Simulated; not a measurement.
# Os2GeLu, PBE0: a self-consistent calculation at fixed positions

Program: an electronic-structure code (development build), plane waves with its own PAW datasets. The cell is a known structure type with other elements put in, then strained and with its atoms displaced. It was generated, and needn't be a real material.

## Input

Lengths are in Å, energies in eV and positions fractional. Keys for the starting density, mixing and convergence are left out.

```yaml
crystal:
  lattice:
    - [-0.002565, 3.299007, 3.288911]
    - [3.221926, -0.020233, 3.306579]
    - [3.212659, 3.307408, -0.010966]
  atoms:
    - { symbol: Os, position: [0.209925, 0.226233, 0.338902] }
    - { symbol: Os, position: [0.73539, 0.687016, 0.751242] }
    - { symbol: Ge, position: [0.100358, 0.907835, 0.975145] }
    - { symbol: Lu, position: [0.440859, 0.482279, 0.577362] }
kpoints:
  mp_grid: { grid: [3, 3, 3], shift: [0, 0, 0] }
magnetization:
  spin_polarized: false
scf:
  occupations: { method: fermi_dirac, width: 0.0282 }
hamiltonian:
  pseudopotentials: { kind: paw }
  xc: pbe0
basis:
  ecutwfc: 420
```

## Result

The hybrid ran on the mesh above. Its free energy and density were then corrected to a 5×5×5 mesh, by adding the change that a PBE run showed between the two meshes.

- Free energy: -41790.2545 eV per cell, -10447.5636 eV per atom (its zero depends on the PAW datasets)
- Valence electrons: 71
- k-points at the start of the run: 14
- Spin: not polarised

Electrons near each atom are the smooth valence density's integral over a sphere (radii in Å: Os 1.40, Ge 1.40, Lu 1.40). The spheres may overlap, only waves up to 11 Å⁻¹ are summed, and the values aren't ionic charges.

| Atom | Electrons |
|---|---|
| Os 1 | 14.85 |
| Os 2 | 14.88 |
| Ge 3 | 13.17 |
| Lu 4 | 23.36 |

Long-wave Fourier components of the smooth valence density, as its integral over the cell times exp(-iG·r), in electrons:

| h k l | d, Å | Re | Im |
|---|---|---|---|
| 0 1 0 | 3.803 | -12.9 | 3.03 |
| 0 0 1 | 3.788 | -12.3 | 12.5 |
| 1 0 0 | 3.776 | -7.63 | -13.1 |
| 1 1 1 | 3.772 | -1.72 | 2.33 |
| 1 0 1 | 3.313 | 7.60 | -4.55 |
| 1 1 0 | 3.303 | 8.24 | -0.70 |
| 0 1 1 | 3.219 | 6.14 | 0.37 |
| 0 1 -1 | 2.349 | 30.8 | 18.5 |
| 2 1 1 | 2.329 | 32.4 | 5.28 |
| 1 -1 0 | 2.313 | 29.4 | -5.14 |
| 1 2 1 | 2.308 | 31.0 | 11.6 |
| 1 1 2 | 2.304 | 31.0 | -5.94 |
| 1 0 -1 | 2.303 | 25.9 | 10.5 |
| 1 -1 1 | 1.999 | -9.35 | -3.20 |

This state isn't known to be the ground state.
